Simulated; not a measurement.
# Cl7Mn2Rb3, BLYP: a self-consistent calculation at fixed positions

Program: an electronic-structure code (development build), plane waves with its own PAW datasets. The cell matches entry 1541840 of the Crystallography Open Database, at 0.994 times its volume per atom.

## Input

Lengths are in Å, energies in eV and positions fractional. Keys for the starting density, mixing and convergence are left out.

```yaml
crystal:
  lattice:
    - [-2.52024069, 2.52024069, 13.04536468]
    - [2.52024069, -2.52024069, 13.04536468]
    - [2.52024069, 2.52024069, -13.04536468]
  symmetry: { detect: false, time_reversal: true }
  atoms:
    - { symbol: Cl, position: [0.0, 0.0, 0.0] }
    - { symbol: Mn, position: [0.398, 0.398, 0.0], spin: 4.5 }
    - { symbol: Mn, position: [0.602, 0.602, 0.0], spin: 4.5 }
    - { symbol: Cl, position: [0.594, 0.094, 0.5] }
    - { symbol: Cl, position: [0.094, 0.594, 0.5] }
    - { symbol: Cl, position: [0.406, 0.906, 0.5] }
    - { symbol: Cl, position: [0.906, 0.406, 0.5] }
    - { symbol: Cl, position: [0.303, 0.303, 0.0] }
    - { symbol: Cl, position: [0.697, 0.697, 0.0] }
    - { symbol: Rb, position: [0.5, 0.5, 0.0] }
    - { symbol: Rb, position: [0.18, 0.18, 0.0] }
    - { symbol: Rb, position: [0.82, 0.82, 0.0] }
kpoints:
  mp_grid: { grid: [4, 4, 5], shift: [0.5, 0.5, 0.0] }
magnetization:
  spin_polarized: true
scf:
  occupations: { method: fermi_dirac, width: 0.1026 }
  lower_state_search: standard
hamiltonian:
  pseudopotentials: { kind: paw }
  xc: blyp
basis:
  ecutwfc: 420
```

## Result

- Free energy: -25258.8837 eV per cell, -2104.9070 eV per atom (its zero depends on the PAW datasets)
- Energy extrapolated to zero smearing: -25258.8618 eV per cell
- Valence electrons: 106
- k-points at the start of the run: 40
- Spin: collinear
- Total spin moment of the cell: about 0.0 μB

Electrons near each atom are the smooth valence density's integral over a sphere (radii in Å: Cl 1.28, Mn 1.40, Rb 1.40). The spheres may overlap, only waves up to 11 Å⁻¹ are summed, and the values aren't ionic charges. The spin moments are the program's own, from other spheres that don't overlap.

| Atom | Electrons | Spin moment, μB |
|---|---|---|
| Cl 1 | 6.19 | 0.00 |
| Mn 2 | 13.93 | 4.24 |
| Mn 3 | 13.93 | -4.24 |
| Cl 4 | 6.24 | -0.10 |
| Cl 5 | 6.24 | -0.10 |
| Cl 6 | 6.24 | 0.10 |
| Cl 7 | 6.24 | 0.10 |
| Cl 8 | 6.22 | 0.07 |
| Cl 9 | 6.22 | -0.07 |
| Rb 10 | 7.51 | 0.00 |
| Rb 11 | 7.45 | 0.00 |
| Rb 12 | 7.45 | 0.00 |

Long-wave Fourier components of the smooth valence density, as its integral over the cell times exp(-iG·r), in electrons:

| h k l | d, Å | Re | Im |
|---|---|---|---|
| 1 1 -1 | 13.045 | 12.5 | 0.00 |
| 2 2 -2 | 6.523 | -26.3 | 0.00 |
| 0 1 0 | 4.949 | -19.0 | 0.00 |
| 1 0 -1 | 4.949 | -19.0 | 0.00 |
| 0 1 -1 | 4.949 | -19.0 | 0.00 |
| 1 0 0 | 4.949 | -19.0 | 0.00 |
| 1 2 -2 | 4.361 | 4.96 | 0.00 |
| 2 1 -2 | 4.361 | 4.96 | 0.00 |
| 1 2 -1 | 4.361 | 4.96 | 0.00 |
| 2 1 -1 | 4.361 | 4.96 | 0.00 |
| 3 3 -3 | 4.348 | -11.4 | 0.00 |
| 2 3 -3 | 3.625 | 21.4 | 0.00 |
| 3 2 -3 | 3.625 | 21.4 | 0.00 |
| 2 3 -2 | 3.625 | 21.4 | 0.00 |

This state isn't known to be the ground state.
